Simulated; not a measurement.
# BaCuO6MnW, a composed functional: a self-consistent calculation at fixed positions

Program: an electronic-structure code (development build), plane waves with its own PAW datasets. The cell is a crystal's, with a point defect. It was generated, and needn't be a real material.

## Input

Lengths are in Å, energies in eV and positions fractional. Keys for the starting density, mixing and convergence are left out.

```yaml
crystal:
  lattice:
    - [-0.055402, 3.803258, 3.803644]
    - [3.765493, 0.100847, 3.647395]
    - [3.907686, 3.789202, -0.041346]
  atoms:
    - { symbol: Ba, position: [0.233502, 0.276671, 0.240045] }
    - { symbol: Cu, position: [0.743149, 0.722016, 0.798031] }
    - { symbol: O, position: [0.74928, 0.261652, 0.242652] }
    - { symbol: O, position: [0.211392, 0.776515, 0.269702] }
    - { symbol: O, position: [0.189876, 0.757938, 0.798923] }
    - { symbol: O, position: [0.763576, 0.241951, 0.743171] }
    - { symbol: O, position: [0.243559, 0.2534, 0.763259] }
    - { symbol: O, position: [0.780173, 0.771499, 0.199759] }
    - { symbol: Mn, position: [0.00992, 0.998563, 0.026274] }
    - { symbol: W, position: [0.503143, 0.52335, 0.479494] }
kpoints:
  mp_grid: { grid: [4, 4, 4], shift: [0.5, 0.0, 0.5] }
magnetization:
  spin_polarized: false
scf:
  occupations: { method: fermi_dirac }
  lower_state_search: "off"
hamiltonian:
  pseudopotentials: { kind: paw }
  xc:
    exchange: { pbe: { weight: 1.0, kappa: 1.209, mu: 0.2055 } }
    correlation: lda
basis:
  ecutwfc: 420
```

## Result

- Free energy: -30491.7335 eV per cell, -3049.1733 eV per atom (its zero depends on the PAW datasets)
- Energy extrapolated to zero smearing: -30491.6378 eV per cell
- Valence electrons: 94
- k-points at the start of the run: 32
- Spin: not polarised

Electrons near each atom are the smooth valence density's integral over a sphere (radii in Å: Ba 1.40, Cu 1.40, O 0.95, Mn 1.40, W 1.40). The spheres may overlap, only waves up to 11 Å⁻¹ are summed, and the values aren't ionic charges.

| Atom | Electrons |
|---|---|
| Ba 1 | 7.64 |
| Cu 2 | 18.01 |
| O 3 | 5.83 |
| O 4 | 5.96 |
| O 5 | 5.77 |
| O 6 | 5.76 |
| O 7 | 5.81 |
| O 8 | 5.87 |
| Mn 9 | 17.21 |
| W 10 | 13.15 |

Long-wave Fourier components of the smooth valence density, as its integral over the cell times exp(-iG·r), in electrons:

| h k l | d, Å | Re | Im |
|---|---|---|---|
| 1 0 0 | 4.456 | 7.14 | 10.5 |
| 0 0 1 | 4.430 | 10.7 | 6.74 |
| 1 1 1 | 4.371 | -0.04 | -12.8 |
| 0 1 0 | 4.216 | 0.38 | 11.9 |
| 0 1 1 | 3.860 | 9.71 | 1.92 |
| 1 0 1 | 3.744 | 9.83 | 2.24 |
| 1 1 0 | 3.741 | 9.81 | -2.23 |
| 1 0 -1 | 2.760 | 25.0 | 4.88 |
| 1 1 2 | 2.720 | 22.7 | -5.90 |
| 2 1 1 | 2.689 | 23.6 | -1.34 |
| 1 -1 0 | 2.655 | 24.4 | -4.16 |
| 1 2 1 | 2.619 | 23.2 | -1.41 |
| 0 1 -1 | 2.606 | 21.8 | 7.95 |
| 0 1 2 | 2.357 | -4.19 | -11.8 |

This state isn't known to be the ground state.
